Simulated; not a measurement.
# Mg2Sb2Ba, LDA: a self-consistent calculation at fixed positions

Program: an electronic-structure code (development build), plane waves with its own PAW datasets. The cell is strained, with displaced atoms. It was generated, and needn't be a real material.

## Input

Lengths are in Å, energies in eV and positions fractional. Keys for the starting density, mixing and convergence are left out.

```yaml
crystal:
  lattice:
    - [2.271778, 4.093379, -0.090309]
    - [-2.417965, 4.17778, -0.037398]
    - [-0.08985, -0.125204, 8.086842]
  atoms:
    - { symbol: Mg, position: [0.274855, 0.395243, 0.660649] }
    - { symbol: Mg, position: [0.764214, 0.556195, 0.350062] }
    - { symbol: Sb, position: [0.290951, 0.27874, 0.251203] }
    - { symbol: Sb, position: [0.571058, 0.786636, 0.720913] }
    - { symbol: Ba, position: [0.843768, 0.054867, 0.933465] }
kpoints:
  mp_grid: { grid: [5, 4, 3], shift: [0.0, 0.5, 0.0] }
magnetization:
  spin_polarized: false
scf:
  occupations: { method: fermi_dirac }
  lower_state_search: "off"
hamiltonian:
  pseudopotentials: { kind: paw }
  xc: lda
basis:
  ecutwfc: 420
```

## Result

- Free energy: -22255.5208 eV per cell, -4451.1042 eV per atom (its zero depends on the PAW datasets)
- Energy extrapolated to zero smearing: -22255.5122 eV per cell
- Valence electrons: 60
- k-points at the start of the run: 30
- Spin: not polarised

Electrons near each atom are the smooth valence density's integral over a sphere (radii in Å: Mg 1.40, Sb 1.40, Ba 1.40). The spheres may overlap, only waves up to 11 Å⁻¹ are summed, and the values aren't ionic charges.

| Atom | Electrons |
|---|---|
| Mg 1 | 9.01 |
| Mg 2 | 9.09 |
| Sb 3 | 13.29 |
| Sb 4 | 13.42 |
| Ba 5 | 7.47 |

Long-wave Fourier components of the smooth valence density, as its integral over the cell times exp(-iG·r), in electrons:

| h k l | d, Å | Re | Im |
|---|---|---|---|
| 0 0 1 | 8.082 | -5.40 | 3.41 |
| 0 1 0 | 4.141 | -8.18 | -4.05 |
| 1 1 0 | 4.132 | -20.1 | -0.97 |
| 0 0 2 | 4.041 | -23.8 | 0.57 |
| 1 0 0 | 4.015 | -10.3 | -1.51 |
| 1 1 -1 | 3.727 | 8.67 | 0.41 |
| 0 1 1 | 3.693 | -2.46 | 4.44 |
| 0 1 -1 | 3.679 | 24.6 | -8.99 |
| 1 0 -1 | 3.647 | 7.76 | 9.54 |
| 1 1 1 | 3.633 | 8.40 | 8.36 |
| 1 0 1 | 3.546 | 0.88 | -4.77 |
| 1 1 -2 | 2.936 | 9.61 | -0.71 |
| 1 0 -2 | 2.900 | 24.3 | 1.72 |
| 0 1 2 | 2.899 | 3.94 | 1.26 |

This state isn't known to be the ground state.
